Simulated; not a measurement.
# Cr2As2S2, B3LYP: a self-consistent calculation at fixed positions

Program: an electronic-structure code (development build), plane waves with its own PAW datasets. The cell is a known structure type with other elements put in, at an estimated volume. It was generated, and needn't be a real material.

## Input

Lengths are in Å, energies in eV and positions fractional. Keys for the starting density, mixing and convergence are left out.

```yaml
crystal:
  lattice:
    - [4.70301397, 0.0, 0.0]
    - [0.0, 5.6478633, 0.0]
    - [0.0, 0.0, 3.48214148]
  atoms:
    - { symbol: Cr, position: [0.2806, 0.0, 0.0], spin: 3.0 }
    - { symbol: Cr, position: [0.7194, 0.5, 0.5], spin: 3.0 }
    - { symbol: As, position: [0.0412, 0.374, 0.0] }
    - { symbol: As, position: [0.9588, 0.874, 0.5] }
    - { symbol: S, position: [0.454, 0.6337, 0.0] }
    - { symbol: S, position: [0.546, 0.1337, 0.5] }
kpoints:
  mp_grid: { grid: [2, 2, 3], shift: [0, 0, 0] }
magnetization:
  spin_polarized: true
scf:
  occupations: { method: methfessel_paxton, width: 0.015 }
hamiltonian:
  pseudopotentials: { kind: paw }
  xc: b3lyp
basis:
  ecutwfc: 420
```

## Result

The hybrid ran on the mesh above. Its free energy and density were then corrected to a 4×3×5 mesh, by adding the change that a BLYP run showed between the two meshes.

- Free energy: -18312.5160 eV per cell, -3052.0860 eV per atom (its zero depends on the PAW datasets)
- Valence electrons: 70
- k-points at the start of the run: 8
- Spin: collinear
- Total spin moment of the cell: about 5.5 μB

Electrons near each atom are the smooth valence density's integral over a sphere (radii in Å: Cr 1.40, As 1.40, S 1.32). The spheres may overlap, only waves up to 11 Å⁻¹ are summed, and the values aren't ionic charges. The spin moments are the program's own, from other spheres that don't overlap.

| Atom | Electrons | Spin moment, μB |
|---|---|---|
| Cr 1 | 13.99 | 2.49 |
| Cr 2 | 13.99 | 2.49 |
| As 3 | 14.32 | -0.04 |
| As 4 | 14.32 | -0.04 |
| S 5 | 5.70 | -0.02 |
| S 6 | 5.70 | -0.02 |

Long-wave Fourier components of the smooth valence density, as its integral over the cell times exp(-iG·r), in electrons:

| h k l | d, Å | Re | Im |
|---|---|---|---|
| 1 0 0 | 4.703 | 11.6 | 0.00 |
| 1 1 0 | 3.614 | -2.71 | -15.3 |
| 1 -1 0 | 3.614 | 2.71 | -15.3 |
| 0 1 1 | 2.964 | 1.25 | -10.3 |
| 0 1 -1 | 2.964 | 1.25 | -10.3 |
| 0 2 0 | 2.824 | 17.3 | 14.6 |
| 1 0 1 | 2.799 | 0.00 | -23.9 |
| 1 0 -1 | 2.799 | 0.00 | -23.9 |
| 1 1 1 | 2.508 | -12.7 | -14.7 |
| 1 1 -1 | 2.508 | -12.7 | -14.7 |
| 1 -1 1 | 2.508 | -12.7 | 14.7 |
| 1 -1 -1 | 2.508 | -12.7 | 14.7 |
| 1 2 0 | 2.421 | -2.86 | 19.9 |
| 1 -2 0 | 2.421 | -2.86 | -19.9 |

This state isn't known to be the ground state. A hybrid can settle in a wrong state on a partly filled d or f shell, so these values are doubtful.
